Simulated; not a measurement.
# Fe2Cl6, r2SCAN: a self-consistent calculation at fixed positions

Program: an electronic-structure code (development build), plane waves with its own PAW datasets. The cell is a known structure type with other elements put in, then strained and with its atoms displaced. It was generated, and needn't be a real material.

## Input

Lengths are in Å, energies in eV and positions fractional. Keys for the starting density, mixing and convergence are left out.

```yaml
crystal:
  lattice:
    - [6.915192, 0.127169, 0.124321]
    - [-3.136781, 5.762551, 0.088649]
    - [-3.10836, 2.097045, 5.254941]
  atoms:
    - { symbol: Fe, position: [0.962911, 0.979084, 0.981449] }
    - { symbol: Fe, position: [0.513381, 0.471034, 0.524376] }
    - { symbol: Cl, position: [0.708343, 0.687587, 0.220956] }
    - { symbol: Cl, position: [0.789898, 0.869234, 0.62724] }
    - { symbol: Cl, position: [0.748815, 0.274247, 0.811705] }
    - { symbol: Cl, position: [0.255184, 0.308154, 0.786408] }
    - { symbol: Cl, position: [0.242677, 0.117342, 0.319565] }
    - { symbol: Cl, position: [0.269755, 0.722983, 0.197424] }
kpoints:
  mp_grid: { grid: [3, 4, 4], shift: [0.0, 0.5, 0.5] }
magnetization:
  spin_polarized: false
scf:
  occupations: { method: fermi_dirac }
  lower_state_search: "off"
hamiltonian:
  pseudopotentials: { kind: paw }
  xc: r2scan
basis:
  ecutwfc: 500
```

## Result

- Free energy: -15474.6581 eV per cell, -1934.3323 eV per atom (its zero depends on the PAW datasets)
- Energy extrapolated to zero smearing: -15474.4450 eV per cell
- Valence electrons: 74
- k-points at the start of the run: 24
- Spin: not polarised

Electrons near each atom are the smooth valence density's integral over a sphere (radii in Å: Fe 1.40, Cl 1.28). The spheres may overlap, only waves up to 11 Å⁻¹ are summed, and the values aren't ionic charges.

| Atom | Electrons |
|---|---|
| Fe 1 | 15.21 |
| Fe 2 | 15.41 |
| Cl 3 | 6.20 |
| Cl 4 | 6.11 |
| Cl 5 | 6.26 |
| Cl 6 | 6.13 |
| Cl 7 | 6.10 |
| Cl 8 | 6.12 |

Long-wave Fourier components of the smooth valence density, as its integral over the cell times exp(-iG·r), in electrons:

| h k l | d, Å | Re | Im |
|---|---|---|---|
| 1 0 0 | 5.875 | -1.08 | 4.06 |
| 1 -1 -1 | 5.372 | -0.97 | 2.03 |
| 0 1 0 | 5.339 | 2.14 | -0.39 |
| 0 0 1 | 5.255 | -0.01 | 2.47 |
| 0 1 1 | 4.829 | 34.5 | 1.27 |
| 1 -1 0 | 4.685 | 34.5 | -1.66 |
| 1 0 -1 | 4.638 | 33.1 | -1.28 |
| 1 1 0 | 3.480 | 19.5 | 4.45 |
| 1 0 1 | 3.453 | 15.4 | 2.21 |
| 2 -1 -1 | 3.443 | 16.9 | -4.20 |
| 1 -2 -1 | 3.279 | 17.7 | -2.47 |
| 1 -1 -2 | 3.224 | 15.9 | 0.98 |
| 0 1 -1 | 3.167 | 9.24 | 3.24 |
| 1 1 1 | 3.028 | -5.27 | 4.96 |

This state isn't known to be the ground state.
